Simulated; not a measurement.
# N2Ti2I2Pt, PBE: a self-consistent calculation at fixed positions

Program: an electronic-structure code (development build), plane waves with its own PAW datasets. The cell is a crystal's, with a point defect. It was generated, and needn't be a real material.

## Input

Lengths are in Å, energies in eV and positions fractional. Keys for the starting density, mixing and convergence are left out.

```yaml
crystal:
  lattice:
    - [4.058407, -0.082286, 0.086364]
    - [-0.073391, 3.632196, -0.047269]
    - [0.196242, -0.120425, 9.098814]
  atoms:
    - { symbol: "N", position: [0.010691, 0.004948, 0.961535] }
    - { symbol: "N", position: [0.511043, 0.513361, 0.022867] }
    - { symbol: Ti, position: [0.007898, 0.499195, 0.074197], spin: 1, spin_axis: [0.91823, 0.33732, 0.20752] }
    - { symbol: Ti, position: [0.483758, 0.027929, 0.931375], spin: 1, spin_axis: [-0.00678, 0.87024, -0.49258] }
    - { symbol: I, position: [0.974014, 0.985338, 0.315773] }
    - { symbol: I, position: [0.496104, 0.499637, 0.678133] }
    - { symbol: Pt, position: [0.599445, 0.475683, 0.400207] }
kpoints:
  mp_grid: { grid: [5, 5, 2], shift: [0.5, 0.5, 0.5] }
magnetization:
  noncollinear: true
  spin_orbit: false
scf:
  occupations: { method: gaussian, width: 0.19 }
hamiltonian:
  pseudopotentials: { kind: paw }
  xc: pbe
basis:
  ecutwfc: 420
```

## Result

- Free energy: -33320.0455 eV per cell, -4760.0065 eV per atom (its zero depends on the PAW datasets)
- Energy extrapolated to zero smearing: -33320.0204 eV per cell
- Valence electrons: 86
- k-points at the start of the run: 25
- Spin: spinor wavefunctions, with every site's spin moment under 0.01 μB

Electrons near each atom are the smooth valence density's integral over a sphere (radii in Å: N 1.02, Ti 1.40, I 1.40, Pt 1.40). The spheres may overlap, only waves up to 11 Å⁻¹ are summed, and the values aren't ionic charges.

| Atom | Electrons |
|---|---|
| N 1 | 4.92 |
| N 2 | 4.95 |
| Ti 3 | 11.27 |
| Ti 4 | 11.50 |
| I 5 | 15.35 |
| I 6 | 15.19 |
| Pt 7 | 17.19 |

Long-wave Fourier components of the smooth valence density, as its integral over the cell times exp(-iG·r), in electrons:

| h k l | d, Å | Re | Im |
|---|---|---|---|
| 0 0 1 | 9.090 | 2.52 | -10.0 |
| 0 0 2 | 4.545 | 6.81 | 13.2 |
| 1 0 0 | 4.053 | -11.1 | 8.28 |
| 1 0 1 | 3.761 | 15.6 | -29.0 |
| 1 0 -1 | 3.645 | 1.99 | 12.8 |
| 0 1 0 | 3.629 | -12.7 | -2.16 |
| 0 1 -1 | 3.400 | 9.53 | 4.89 |
| 0 1 1 | 3.342 | 10.4 | -4.87 |
| 1 0 2 | 3.090 | -11.1 | -1.53 |
| 0 0 3 | 3.030 | 32.0 | -8.73 |
| 1 0 -2 | 2.964 | 3.14 | 2.20 |
| 0 1 -2 | 2.871 | -5.51 | -20.0 |
| 0 1 2 | 2.802 | -1.72 | 16.1 |
| 1 -1 0 | 2.759 | 19.0 | -7.82 |

This state isn't known to be the ground state.
